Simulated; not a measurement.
# ClYH4Bi2, PBE with spin-orbit coupling: a self-consistent calculation at fixed positions

Program: an electronic-structure code (development build), plane waves with its own PAW datasets. The cell is a known structure type with other elements put in, at an estimated volume. It was generated, and needn't be a real material.

## Input

Lengths are in Å, energies in eV and positions fractional. Keys for the starting density, mixing and convergence are left out.

```yaml
crystal:
  lattice:
    - [3.744994, 0.0, 0.0]
    - [0.0, 3.744994, 0.0]
    - [0.0, 0.0, 8.853212]
  atoms:
    - { symbol: Cl, position: [0.0, 0.0, 0.5] }
    - { symbol: "Y", position: [0.0, 0.0, 0.0] }
    - { symbol: H, position: [0.5, 0.0, 0.85] }
    - { symbol: H, position: [0.0, 0.5, 0.85] }
    - { symbol: H, position: [0.5, 0.0, 0.15] }
    - { symbol: H, position: [0.0, 0.5, 0.15] }
    - { symbol: Bi, position: [0.5, 0.5, 0.728] }
    - { symbol: Bi, position: [0.5, 0.5, 0.272] }
kpoints:
  mp_grid: { grid: [5, 5, 2], shift: [0.5, 0.5, 0.0] }
magnetization:
  noncollinear: true
  spin_orbit: true
scf:
  occupations: { method: cold, width: 0.0105 }
hamiltonian:
  pseudopotentials: { kind: paw_fr }
  xc: pbe
basis:
  ecutwfc: 420
```

## Result

- Free energy: -29869.5452 eV per cell, -3733.6931 eV per atom (its zero depends on the PAW datasets)
- Energy extrapolated to zero smearing: -29869.5452 eV per cell
- Valence electrons: 52
- k-points at the start of the run: 12
- Spin: spinor wavefunctions, with every site's spin moment under 0.01 μB

Electrons near each atom are the smooth valence density's integral over a sphere (radii in Å: Cl 1.28, Y 1.40, H 0.66, Bi 1.40). The spheres may overlap, only waves up to 11 Å⁻¹ are summed, and the values aren't ionic charges.

| Atom | Electrons |
|---|---|
| Cl 1 | 6.18 |
| Y 2 | 8.91 |
| H 3 | 0.66 |
| H 4 | 0.66 |
| H 5 | 0.66 |
| H 6 | 0.66 |
| Bi 7 | 12.83 |
| Bi 8 | 12.83 |

Long-wave Fourier components of the smooth valence density, as its integral over the cell times exp(-iG·r), in electrons:

| h k l | d, Å | Re | Im |
|---|---|---|---|
| 0 0 1 | 8.853 | 1.81 | 0.00 |
| 0 0 2 | 4.427 | -9.07 | 0.00 |
| 0 1 0 | 3.745 | -8.31 | 0.00 |
| 1 0 0 | 3.745 | -8.31 | 0.00 |
| 0 1 1 | 3.449 | 4.25 | 0.00 |
| 0 1 -1 | 3.449 | 4.25 | 0.00 |
| 1 0 1 | 3.449 | 4.25 | 0.00 |
| 1 0 -1 | 3.449 | 4.25 | 0.00 |
| 0 0 3 | 2.951 | 5.34 | 0.00 |
| 0 1 2 | 2.859 | 22.7 | 0.00 |
| 0 1 -2 | 2.859 | 22.7 | 0.00 |
| 1 0 2 | 2.859 | 22.7 | 0.00 |
| 1 0 -2 | 2.859 | 22.7 | 0.00 |
| 1 1 0 | 2.648 | 18.5 | 0.00 |

This state isn't known to be the ground state.
